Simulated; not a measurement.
# O2Ho, PBE +U: a self-consistent calculation at fixed positions

Program: an electronic-structure code (development build), plane waves with its own PAW datasets. The cell is a known structure type with other elements put in, then strained and with its atoms displaced. It was generated, and needn't be a real material.

## Input

Lengths are in Å, energies in eV and positions fractional. Keys for the starting density, mixing and convergence are left out.

```yaml
crystal:
  lattice:
    - [0.05065, 2.540915, 2.542168]
    - [2.547015, 0.002481, 2.590336]
    - [2.572605, 2.614674, -0.023109]
  atoms:
    - { symbol: O, position: [0.269689, 0.227466, 0.290564] }
    - { symbol: O, position: [0.715379, 0.743813, 0.800785] }
    - { symbol: Ho, position: [0.950974, 0.037003, 0.026551], spin: 4.0 }
kpoints:
  mp_grid: { grid: [6, 6, 6], shift: [0.5, 0.0, 0.0] }
magnetization:
  spin_polarized: true
scf:
  occupations: { method: fermi_dirac }
hamiltonian:
  pseudopotentials: { kind: paw }
  xc: pbe
  hubbard:
    projectors: all-electron-ortho-atomic
    sites:
      - { species: Ho, l: f, u_eff: 4.22 }
      - { species: O, l: p, u_eff: 0.0 }
    v: [{ species: [Ho, O], l: [f, p], v: 0.48, r_cut: 2.372 }]
basis:
  ecutwfc: 420
```

## Result

- Free energy: -12455.6695 eV per cell, -4151.8898 eV per atom (its zero depends on the PAW datasets)
- Energy extrapolated to zero smearing: -12455.6415 eV per cell
- Valence electrons: 33
- k-points at the start of the run: 108
- Spin: collinear
- Total spin moment of the cell: about 4.9 μB

Electrons near each atom are the smooth valence density's integral over a sphere (radii in Å: O 0.95, Ho 1.40). The spheres may overlap, only waves up to 11 Å⁻¹ are summed, and the values aren't ionic charges. The spin moments are the program's own, from other spheres that don't overlap.

| Atom | Electrons | Spin moment, μB |
|---|---|---|
| O 1 | 5.76 | 0.32 |
| O 2 | 5.73 | 0.34 |
| Ho 3 | 19.37 | 4.05 |

Long-wave Fourier components of the smooth valence density, as its integral over the cell times exp(-iG·r), in electrons:

| h k l | d, Å | Re | Im |
|---|---|---|---|
| 0 0 1 | 3.006 | 13.6 | -2.32 |
| 1 1 1 | 2.971 | 14.1 | -1.34 |
| 0 1 0 | 2.966 | 13.4 | -3.02 |
| 1 0 0 | 2.893 | 11.0 | 3.88 |
| 1 1 0 | 2.577 | 3.97 | -0.20 |
| 1 0 1 | 2.575 | 4.05 | 3.59 |
| 0 1 1 | 2.534 | 3.04 | -3.02 |
| 0 1 -1 | 1.847 | 13.3 | 1.45 |
| 1 1 2 | 1.834 | 12.8 | -4.35 |
| 1 2 1 | 1.816 | 12.9 | -2.88 |
| 1 0 -1 | 1.797 | 11.9 | 5.30 |
| 2 1 1 | 1.797 | 12.8 | 1.17 |
| 1 -1 0 | 1.779 | 11.7 | 3.79 |
| 1 0 2 | 1.574 | 6.79 | -0.41 |

A later search on this cell and these settings reached a lower state, so the state above isn't the ground state. An open f shell has many self-consistent states, and a run often ends in a higher one.
